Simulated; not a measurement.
# Ni2Cu2O6, a composed functional: a self-consistent calculation at fixed positions

Program: an electronic-structure code (development build), plane waves with its own PAW datasets. The cell is a known structure type with other elements put in, at an estimated volume. It was generated, and needn't be a real material.

## Input

Lengths are in Å, energies in eV and positions fractional. Keys for the starting density, mixing and convergence are left out.

```yaml
crystal:
  lattice:
    - [4.871042, 0.0, 0.0]
    - [-2.435521, 4.218449, 0.0]
    - [0.0, 0.0, 4.163188]
  atoms:
    - { symbol: Ni, position: [0.0, 0.0, 0.0] }
    - { symbol: Ni, position: [0.0, 0.0, 0.5] }
    - { symbol: Cu, position: [0.3333, 0.6667, 0.75] }
    - { symbol: Cu, position: [0.6666, 0.3333, 0.25] }
    - { symbol: O, position: [0.1462, 0.8538, 0.25] }
    - { symbol: O, position: [0.2924, 0.1462, 0.75] }
    - { symbol: O, position: [0.1462, 0.2924, 0.25] }
    - { symbol: O, position: [0.8538, 0.1462, 0.75] }
    - { symbol: O, position: [0.7076, 0.8538, 0.25] }
    - { symbol: O, position: [0.8538, 0.7076, 0.75] }
kpoints:
  mp_grid: { grid: [3, 3, 3], shift: [0, 0, 0] }
magnetization:
  spin_polarized: false
scf:
  occupations: { method: cold, width: 0.0264 }
hamiltonian:
  pseudopotentials: { kind: paw }
  xc: { preset: r2scan0, exx: 0.215 }
basis:
  ecutwfc: 500
```

## Result

The hybrid ran on the mesh above. Its free energy and density were then corrected to a 4×4×4 mesh, by adding the change that an r2SCAN run showed between the two meshes.

- Free energy: -28330.4166 eV per cell, -2833.0417 eV per atom (its zero depends on the PAW datasets)
- Valence electrons: 110
- k-points at the start of the run: 8
- Spin: not polarised

Electrons near each atom are the smooth valence density's integral over a sphere (radii in Å: Ni 1.38, Cu 1.40, O 0.95). The spheres may overlap, only waves up to 11 Å⁻¹ are summed, and the values aren't ionic charges.

| Atom | Electrons |
|---|---|
| Ni 1 | 24.29 |
| Ni 2 | 24.29 |
| Cu 3 | 17.89 |
| Cu 4 | 17.89 |
| O 5 | 6.06 |
| O 6 | 6.06 |
| O 7 | 6.06 |
| O 8 | 6.03 |
| O 9 | 6.03 |
| O 10 | 6.06 |

Long-wave Fourier components of the smooth valence density, as its integral over the cell times exp(-iG·r), in electrons:

| h k l | d, Å | Re | Im |
|---|---|---|---|
| 0 1 0 | 4.218 | 23.8 | 0.00 |
| 1 0 0 | 4.218 | 23.9 | -0.05 |
| 1 -1 0 | 4.218 | 23.9 | -0.05 |
| 0 1 1 | 2.963 | -19.4 | 0.00 |
| 0 1 -1 | 2.963 | 19.4 | 0.00 |
| 1 0 1 | 2.963 | 19.4 | -0.01 |
| 1 0 -1 | 2.963 | -19.4 | 0.01 |
| 1 -1 1 | 2.963 | -19.4 | 0.01 |
| 1 -1 -1 | 2.963 | 19.4 | -0.01 |
| 1 1 0 | 2.436 | 43.6 | 0.00 |
| 1 -2 0 | 2.436 | 43.6 | 0.00 |
| 2 -1 0 | 2.436 | 43.6 | 0.01 |
| 0 2 0 | 2.109 | 0.61 | 0.00 |
| 2 0 0 | 2.109 | 0.65 | 0.00 |

This state isn't known to be the ground state.
